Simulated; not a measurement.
# Pd2Ni2F4Mn2Br4, PBE: a self-consistent calculation at fixed positions

Program: an electronic-structure code (development build), plane waves with its own PAW datasets. The cell is a stack of two films. It was generated, and needn't be a real material.

## Input

Lengths are in Å, energies in eV and positions fractional. Keys for the starting density, mixing and convergence are left out.

```yaml
crystal:
  lattice:
    - [3.463, -0.006093, 0.012202]
    - [-0.768043, 6.34904, -0.00565]
    - [0.044906, -0.005978, 12.841083]
  atoms:
    - { symbol: Pd, position: [0.086651, 0.824568, 0.120598] }
    - { symbol: Pd, position: [0.541665, 0.773907, 0.296686] }
    - { symbol: Ni, position: [0.327855, 0.351244, 0.035434] }
    - { symbol: Ni, position: [0.818595, 0.295278, 0.211327] }
    - { symbol: F, position: [0.246476, 0.16006, 0.147065] }
    - { symbol: F, position: [0.704355, 0.102392, 0.323217] }
    - { symbol: F, position: [0.909916, 0.493131, 0.104969] }
    - { symbol: F, position: [0.384737, 0.440134, 0.28347] }
    - { symbol: Mn, position: [0.111076, 0.531616, 0.613095] }
    - { symbol: Mn, position: [0.587065, 0.524587, 0.899894] }
    - { symbol: Br, position: [0.090743, 0.77177, 0.411402] }
    - { symbol: Br, position: [0.590261, 0.772367, 0.711982] }
    - { symbol: Br, position: [0.594933, 0.277645, 0.510441] }
    - { symbol: Br, position: [0.097633, 0.27271, 0.80784] }
kpoints:
  mp_grid: { grid: [5, 3, 2], shift: [0.5, 0.0, 0.0] }
magnetization:
  spin_polarized: false
scf:
  occupations: { method: fermi_dirac, width: 0.0874 }
  lower_state_search: "off"
hamiltonian:
  pseudopotentials: { kind: paw }
  xc: pbe
basis:
  ecutwfc: 420
```

## Result

- Free energy: -47778.2216 eV per cell, -3412.7301 eV per atom (its zero depends on the PAW datasets)
- Energy extrapolated to zero smearing: -47777.8669 eV per cell
- Valence electrons: 158
- k-points at the start of the run: 16
- Spin: not polarised

Electrons near each atom are the smooth valence density's integral over a sphere (radii in Å: Pd 1.40, Ni 1.38, F 0.96, Mn 1.40, Br 1.40). The spheres may overlap, only waves up to 11 Å⁻¹ are summed, and the values aren't ionic charges.

| Atom | Electrons |
|---|---|
| Pd 1 | 17.03 |
| Pd 2 | 17.51 |
| Ni 3 | 17.68 |
| Ni 4 | 17.81 |
| F 5 | 6.73 |
| F 6 | 6.67 |
| F 7 | 6.73 |
| F 8 | 6.65 |
| Mn 9 | 13.93 |
| Mn 10 | 14.12 |
| Br 11 | 6.43 |
| Br 12 | 6.04 |
| Br 13 | 5.95 |
| Br 14 | 6.00 |

Long-wave Fourier components of the smooth valence density, as its integral over the cell times exp(-iG·r), in electrons:

| h k l | d, Å | Re | Im |
|---|---|---|---|
| 0 0 1 | 12.841 | 23.4 | -44.8 |
| 0 0 2 | 6.420 | -17.3 | -21.9 |
| 0 1 0 | 6.348 | -35.7 | -6.68 |
| 0 1 -1 | 5.692 | -7.20 | -0.18 |
| 0 1 1 | 5.688 | -15.1 | -29.5 |
| 0 1 -2 | 4.516 | -4.94 | -11.3 |
| 0 1 2 | 4.512 | -19.9 | -0.74 |
| 0 0 3 | 4.280 | 3.00 | 11.4 |
| 0 1 -3 | 3.550 | -12.8 | 33.3 |
| 0 1 3 | 3.547 | -0.35 | -8.51 |
| 1 0 0 | 3.437 | -4.32 | -5.50 |
| 1 0 1 | 3.326 | 6.72 | -8.44 |
| 1 0 -1 | 3.315 | -7.46 | -9.50 |
| 0 0 4 | 3.210 | -13.9 | -16.9 |

This state isn't known to be the ground state.
